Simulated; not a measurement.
# Ru2Bi2, HSE06: a self-consistent calculation at fixed positions

Program: an electronic-structure code (development build), plane waves with its own PAW datasets. The cell is a known structure type with other elements put in, at an estimated volume. It was generated, and needn't be a real material.

## Input

Lengths are in Å, energies in eV and positions fractional. Keys for the starting density, mixing and convergence are left out.

```yaml
crystal:
  lattice:
    - [4.077557, 0.0, 0.0]
    - [-2.038778, 3.53127, 0.0]
    - [0.0, 0.0, 5.640255]
  atoms:
    - { symbol: Ru, position: [0.0, 0.0, 0.0] }
    - { symbol: Ru, position: [0.0, 0.0, 0.5] }
    - { symbol: Bi, position: [0.33333, 0.66667, 0.25] }
    - { symbol: Bi, position: [0.66666, 0.33333, 0.75] }
kpoints:
  mp_grid: { grid: [3, 3, 2], shift: [0, 0, 0] }
magnetization:
  spin_polarized: false
scf:
  occupations: { method: fermi_dirac }
hamiltonian:
  pseudopotentials: { kind: paw }
  xc: hse06
basis:
  ecutwfc: 420
```

## Result

The hybrid ran on the mesh above. Its free energy and density were then corrected to a 5×5×3 mesh, by adding the change that a PBE run showed between the two meshes.

- Free energy: -36560.2527 eV per cell, -9140.0632 eV per atom (its zero depends on the PAW datasets)
- Valence electrons: 62
- k-points at the start of the run: 6
- Spin: not polarised

Electrons near each atom are the smooth valence density's integral over a sphere (radii in Å: Ru 1.40, Bi 1.40). The spheres may overlap, only waves up to 11 Å⁻¹ are summed, and the values aren't ionic charges.

| Atom | Electrons |
|---|---|
| Ru 1 | 15.30 |
| Ru 2 | 15.30 |
| Bi 3 | 13.02 |
| Bi 4 | 13.02 |

Long-wave Fourier components of the smooth valence density, as its integral over the cell times exp(-iG·r), in electrons:

| h k l | d, Å | Re | Im |
|---|---|---|---|
| 0 1 0 | 3.531 | 12.9 | 0.00 |
| 1 0 0 | 3.531 | 12.9 | 0.00 |
| 1 -1 0 | 3.531 | 12.9 | 0.00 |
| 0 1 1 | 2.993 | 13.6 | 0.00 |
| 0 1 -1 | 2.993 | -13.6 | 0.00 |
| 1 0 1 | 2.993 | -13.6 | 0.00 |
| 1 0 -1 | 2.993 | 13.6 | 0.00 |
| 1 -1 1 | 2.993 | 13.6 | 0.00 |
| 1 -1 -1 | 2.993 | -13.6 | 0.00 |
| 0 0 2 | 2.820 | 3.54 | 0.00 |
| 0 1 2 | 2.204 | 18.7 | 0.00 |
| 0 1 -2 | 2.204 | 18.7 | 0.00 |
| 1 0 2 | 2.204 | 18.7 | 0.00 |
| 1 0 -2 | 2.204 | 18.7 | 0.00 |

This state isn't known to be the ground state.
